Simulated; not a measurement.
# Co2V4O12, PBE +U: a self-consistent calculation at fixed positions

Program: an electronic-structure code (development build), plane waves with its own PAW datasets. The cell matches entry 2002322 of the Crystallography Open Database, at 1.013 times its volume per atom.

## Input

Lengths are in Å, energies in eV and positions fractional. Keys for the starting density, mixing and convergence are left out.

```yaml
crystal:
  lattice:
    - [9.29653399, 3.52336228, 0.0]
    - [4.64826699, -1.76168114, 0.0]
    - [2.44447821, 0.0, -6.18981834]
  atoms:
    - { symbol: Co, position: [0.0, 0.0, 0.0] }
    - { symbol: Co, position: [0.5, 0.0, 0.0] }
    - { symbol: V, position: [0.4074, 0.7978, 0.6554] }
    - { symbol: V, position: [0.9074, 0.7978, 0.6554] }
    - { symbol: V, position: [0.1011, 0.1852, 0.3446] }
    - { symbol: V, position: [0.6011, 0.1852, 0.3446] }
    - { symbol: O, position: [0.3365, 0.635, 0.89] }
    - { symbol: O, position: [0.8365, 0.635, 0.89] }
    - { symbol: O, position: [0.1825, 0.327, 0.11] }
    - { symbol: O, position: [0.6825, 0.327, 0.11] }
    - { symbol: O, position: [0.489, 0.952, 0.723] }
    - { symbol: O, position: [0.989, 0.952, 0.723] }
    - { symbol: O, position: [0.024, 0.022, 0.277] }
    - { symbol: O, position: [0.524, 0.022, 0.277] }
    - { symbol: O, position: [0.354, 0.676, 0.436] }
    - { symbol: O, position: [0.854, 0.676, 0.436] }
    - { symbol: O, position: [0.162, 0.292, 0.564] }
    - { symbol: O, position: [0.662, 0.292, 0.564] }
kpoints:
  mp_grid: { grid: [3, 6, 3], shift: [0.5, 0.5, 0.0] }
magnetization:
  spin_polarized: true
scf:
  occupations: { method: fermi_dirac }
hamiltonian:
  pseudopotentials: { kind: paw }
  xc: pbe
  hubbard:
    projectors: all-electron-ortho-atomic
    sites:
      - { species: Co, l: d, u_eff: 5.76 }
      - { species: V, l: d, u_eff: 6.61 }
basis:
  ecutwfc: 420
```

## Result

- Free energy: -28686.0491 eV per cell, -1593.6694 eV per atom (its zero depends on the PAW datasets)
- Energy extrapolated to zero smearing: -28686.0491 eV per cell
- Valence electrons: 158
- k-points at the start of the run: 27
- Spin: collinear
- Total spin moment of the cell: about 6.0 μB

Electrons near each atom are the smooth valence density's integral over a sphere (radii in Å: Co 1.39, V 1.40, O 0.95). The spheres may overlap, only waves up to 11 Å⁻¹ are summed, and the values aren't ionic charges. The spin moments are the program's own, from other spheres that don't overlap.

| Atom | Electrons | Spin moment, μB |
|---|---|---|
| Co 1 | 16.25 | 2.57 |
| Co 2 | 16.25 | 2.57 |
| V 3 | 14.18 | 0.09 |
| V 4 | 14.18 | 0.09 |
| V 5 | 14.18 | 0.09 |
| V 6 | 14.18 | 0.09 |
| O 7 | 5.73 | -0.01 |
| O 8 | 5.73 | -0.01 |
| O 9 | 5.73 | -0.01 |
| O 10 | 5.73 | -0.01 |
| O 11 | 5.74 | -0.01 |
| O 12 | 5.74 | -0.01 |
| O 13 | 5.74 | -0.01 |
| O 14 | 5.74 | -0.01 |
| O 15 | 5.81 | -0.02 |
| O 16 | 5.81 | -0.02 |
| O 17 | 5.81 | -0.02 |
| O 18 | 5.81 | -0.02 |

Long-wave Fourier components of the smooth valence density, as its integral over the cell times exp(-iG·r), in electrons:

| h k l | d, Å | Re | Im |
|---|---|---|---|
| 0 0 1 | 6.190 | -1.46 | 0.00 |
| 2 1 1 | 4.379 | 27.6 | 0.00 |
| 2 1 0 | 4.323 | -5.73 | 0.00 |
| 2 0 0 | 3.263 | 38.3 | -0.15 |
| 0 1 0 | 3.263 | 38.3 | 0.15 |
| 2 1 2 | 3.116 | 56.3 | 0.00 |
| 0 0 2 | 3.095 | 11.5 | 0.00 |
| 2 0 1 | 3.067 | -18.4 | 3.07 |
| 0 1 1 | 3.067 | -18.4 | -3.07 |
| 2 1 -1 | 3.056 | 62.7 | 0.00 |
| 2 0 -1 | 2.734 | 43.1 | -1.16 |
| 0 1 -1 | 2.734 | 43.1 | 1.16 |
| 2 0 2 | 2.419 | 1.77 | 3.07 |
| 0 1 2 | 2.419 | 1.77 | -3.07 |

This state isn't known to be the ground state.
